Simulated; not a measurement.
# Mg2Cd6, r2SCAN: a self-consistent calculation at fixed positions

Program: an electronic-structure code (development build), plane waves with its own PAW datasets. The cell matches entry 4123953 of the Crystallography Open Database, at 0.984 times its volume per atom.

## Input

Lengths are in Å, energies in eV and positions fractional. Keys for the starting density, mixing and convergence are left out.

```yaml
crystal:
  lattice:
    - [6.199289, 0.0, 0.0]
    - [-3.099645, 5.368743, 0.0]
    - [0.0, 0.0, 5.017213]
  atoms:
    - { symbol: Mg, position: [0.3333, 0.6667, 0.25] }
    - { symbol: Mg, position: [0.6666, 0.3333, 0.75] }
    - { symbol: Cd, position: [0.833, 0.666, 0.25] }
    - { symbol: Cd, position: [0.167, 0.833, 0.75] }
    - { symbol: Cd, position: [0.334, 0.167, 0.25] }
    - { symbol: Cd, position: [0.167, 0.334, 0.75] }
    - { symbol: Cd, position: [0.833, 0.167, 0.25] }
    - { symbol: Cd, position: [0.666, 0.833, 0.75] }
kpoints:
  mp_grid: { grid: [4, 4, 4], shift: [0.0, 0.0, 0.5] }
magnetization:
  spin_polarized: false
scf:
  occupations: { method: fermi_dirac, width: 0.0573 }
  lower_state_search: "off"
hamiltonian:
  pseudopotentials: { kind: paw }
  xc: r2scan
basis:
  ecutwfc: 500
```

## Result

- Free energy: -53462.5896 eV per cell, -6682.8237 eV per atom (its zero depends on the PAW datasets)
- Energy extrapolated to zero smearing: -53462.5793 eV per cell
- Valence electrons: 140
- k-points at the start of the run: 14
- Spin: not polarised

Electrons near each atom are the smooth valence density's integral over a sphere (radii in Å: Mg 1.40, Cd 1.40). The spheres may overlap, only waves up to 11 Å⁻¹ are summed, and the values aren't ionic charges.

| Atom | Electrons |
|---|---|
| Mg 1 | 8.84 |
| Mg 2 | 8.84 |
| Cd 3 | 18.77 |
| Cd 4 | 18.77 |
| Cd 5 | 18.77 |
| Cd 6 | 18.77 |
| Cd 7 | 18.77 |
| Cd 8 | 18.77 |

Long-wave Fourier components of the smooth valence density, as its integral over the cell times exp(-iG·r), in electrons:

| h k l | d, Å | Re | Im |
|---|---|---|---|
| 0 1 0 | 5.369 | 8.49 | 0.00 |
| 1 -1 0 | 5.369 | 8.48 | 0.00 |
| 1 0 0 | 5.369 | 8.48 | 0.00 |
| 0 1 1 | 3.666 | -13.1 | 0.00 |
| 0 1 -1 | 3.666 | 13.1 | 0.00 |
| 1 0 1 | 3.666 | 13.1 | 0.00 |
| 1 0 -1 | 3.666 | -13.1 | 0.00 |
| 1 -1 1 | 3.666 | -13.1 | 0.00 |
| 1 -1 -1 | 3.666 | 13.1 | 0.00 |
| 1 -2 0 | 3.100 | -13.3 | 0.00 |
| 1 1 0 | 3.100 | -13.3 | 0.00 |
| 2 -1 0 | 3.100 | -13.3 | 0.01 |
| 0 2 0 | 2.684 | -43.9 | 0.00 |
| 2 -2 0 | 2.684 | -43.9 | 0.00 |

This state isn't known to be the ground state.
